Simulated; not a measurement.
# YBa2BiO6, PBEsol: a self-consistent calculation at fixed positions

Program: an electronic-structure code (development build), plane waves with its own PAW datasets. The cell is a known structure type with other elements put in, then strained and with its atoms displaced. It was generated, and needn't be a real material.

## Input

Lengths are in Å, energies in eV and positions fractional. Keys for the starting density, mixing and convergence are left out.

```yaml
crystal:
  lattice:
    - [0.020485, 4.446376, 4.368038]
    - [4.394854, 0.025579, 4.362944]
    - [4.277872, 4.3243, 0.142561]
  atoms:
    - { symbol: "Y", position: [0.504709, 0.4899, 0.510965] }
    - { symbol: Ba, position: [0.232566, 0.238816, 0.255464] }
    - { symbol: Ba, position: [0.741276, 0.746653, 0.755108] }
    - { symbol: Bi, position: [0.996938, 0.012497, 0.991416] }
    - { symbol: O, position: [0.754226, 0.228771, 0.253541] }
    - { symbol: O, position: [0.238593, 0.771721, 0.22601] }
    - { symbol: O, position: [0.236683, 0.766774, 0.754378] }
    - { symbol: O, position: [0.770357, 0.235156, 0.761264] }
    - { symbol: O, position: [0.230865, 0.21789, 0.773] }
    - { symbol: O, position: [0.751471, 0.782862, 0.229426] }
kpoints:
  mp_grid: { grid: [4, 4, 4], shift: [0.5, 0.5, 0.0] }
magnetization:
  spin_polarized: false
scf:
  occupations: { method: fermi_dirac }
  lower_state_search: "off"
hamiltonian:
  pseudopotentials: { kind: paw }
  xc: pbesol
basis:
  ecutwfc: 420
```

## Result

- Free energy: -31135.9264 eV per cell, -3113.5926 eV per atom (its zero depends on the PAW datasets)
- Energy extrapolated to zero smearing: -31135.9264 eV per cell
- Valence electrons: 82
- k-points at the start of the run: 32
- Spin: not polarised

Electrons near each atom are the smooth valence density's integral over a sphere (radii in Å: Y 1.40, Ba 1.40, Bi 1.40, O 0.95). The spheres may overlap, only waves up to 11 Å⁻¹ are summed, and the values aren't ionic charges.

| Atom | Electrons |
|---|---|
| Y 1 | 8.98 |
| Ba 2 | 7.33 |
| Ba 3 | 7.32 |
| Bi 4 | 13.64 |
| O 5 | 5.66 |
| O 6 | 5.63 |
| O 7 | 5.65 |
| O 8 | 5.70 |
| O 9 | 5.75 |
| O 10 | 5.65 |

Long-wave Fourier components of the smooth valence density, as the integral over the cell of the density times exp(-iG·r), in electrons:

| h k l | d, Å | Re | Im |
|---|---|---|---|
| 1 1 1 | 5.073 | 5.99 | 0.22 |
| 1 0 0 | 5.039 | 6.15 | 0.49 |
| 0 1 0 | 5.032 | 8.53 | -1.31 |
| 0 0 1 | 4.853 | 6.04 | 1.11 |
| 1 0 1 | 4.370 | 17.2 | -0.09 |
| 0 1 1 | 4.324 | 17.1 | -0.23 |
| 1 1 0 | 4.291 | 17.5 | -2.43 |
| 2 1 1 | 3.116 | 11.7 | 0.89 |
| 1 -1 0 | 3.109 | 11.6 | 1.00 |
| 1 2 1 | 3.096 | 11.9 | -0.46 |
| 1 1 2 | 3.039 | 11.1 | 0.40 |
| 0 1 -1 | 3.010 | 11.4 | 1.08 |
| 1 0 -1 | 2.997 | 10.9 | -0.94 |
| 2 0 1 | 2.663 | 0.27 | 1.22 |

This state isn't known to be the ground state.
